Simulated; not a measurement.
# Rb2Cu6S4, r2SCAN: a self-consistent calculation at fixed positions

Program: an electronic-structure code (development build), plane waves with its own PAW datasets. The cell is a crystal's, with a point defect. It was generated, and needn't be a real material.

## Input

Lengths are in Å, energies in eV and positions fractional. Keys for the starting density, mixing and convergence are left out.

```yaml
crystal:
  lattice:
    - [-0.065259, 3.983848, -0.009438]
    - [7.354771, -2.114569, 0.11119]
    - [3.01697, -0.033856, -8.128118]
  atoms:
    - { symbol: Rb, position: [0.108094, 0.27878, 0.949506] }
    - { symbol: Rb, position: [0.857777, 0.725657, 0.049533] }
    - { symbol: Cu, position: [0.604211, 0.188948, 0.370495] }
    - { symbol: Cu, position: [0.42168, 0.798111, 0.651787] }
    - { symbol: Cu, position: [0.705338, 0.387794, 0.54582] }
    - { symbol: S, position: [0.315941, 0.633177, 0.425044] }
    - { symbol: Cu, position: [0.060734, 0.112452, 0.605437] }
    - { symbol: Cu, position: [0.921526, 0.870219, 0.404051] }
    - { symbol: S, position: [0.471052, 0.952417, 0.268755] }
    - { symbol: S, position: [0.528042, 0.038127, 0.746442] }
    - { symbol: Cu, position: [0.17269, 0.379679, 0.317628] }
    - { symbol: S, position: [0.809462, 0.61796, 0.673043] }
kpoints:
  mp_grid: { grid: [5, 3, 3], shift: [0.0, 0.5, 0.0] }
magnetization:
  spin_polarized: false
scf:
  occupations: { method: fermi_dirac }
  lower_state_search: "off"
hamiltonian:
  pseudopotentials: { kind: paw }
  xc: r2scan
basis:
  ecutwfc: 500
```

## Result

- Free energy: -49968.9877 eV per cell, -4164.0823 eV per atom (its zero depends on the PAW datasets)
- Energy extrapolated to zero smearing: -49968.9293 eV per cell
- Valence electrons: 156
- k-points at the start of the run: 23
- Spin: not polarised

Electrons near each atom are the smooth valence density's integral over a sphere (radii in Å: Rb 1.40, Cu 1.40, S 1.32). The spheres may overlap, only waves up to 11 Å⁻¹ are summed, and the values aren't ionic charges.

| Atom | Electrons |
|---|---|
| Rb 1 | 7.46 |
| Rb 2 | 7.44 |
| Cu 3 | 18.73 |
| Cu 4 | 18.72 |
| Cu 5 | 18.47 |
| S 6 | 5.40 |
| Cu 7 | 18.56 |
| Cu 8 | 18.65 |
| S 9 | 5.53 |
| S 10 | 5.48 |
| Cu 11 | 18.55 |
| S 12 | 5.45 |

Long-wave Fourier components of the smooth valence density, as its integral over the cell times exp(-iG·r), in electrons:

| h k l | d, Å | Re | Im |
|---|---|---|---|
| 0 0 1 | 8.171 | -70.6 | -6.47 |
| 0 1 0 | 6.899 | 11.4 | -14.5 |
| 0 1 1 | 6.438 | -21.7 | 18.2 |
| 0 1 -1 | 4.572 | 5.61 | 4.10 |
| 0 1 2 | 4.181 | 11.1 | -5.52 |
| 0 0 2 | 4.085 | 7.53 | 4.47 |
| 1 -1 0 | 3.860 | 1.59 | 4.76 |
| 1 0 0 | 3.793 | 5.47 | 6.00 |
| 0 2 1 | 3.644 | 19.0 | -14.7 |
| 1 -1 -1 | 3.618 | 3.40 | 8.96 |
| 1 0 1 | 3.574 | 3.27 | -17.5 |
| 0 2 0 | 3.449 | -22.6 | 22.9 |
| 1 -1 1 | 3.375 | 1.82 | 3.07 |
| 1 0 -1 | 3.321 | 1.22 | -3.22 |

This state isn't known to be the ground state.
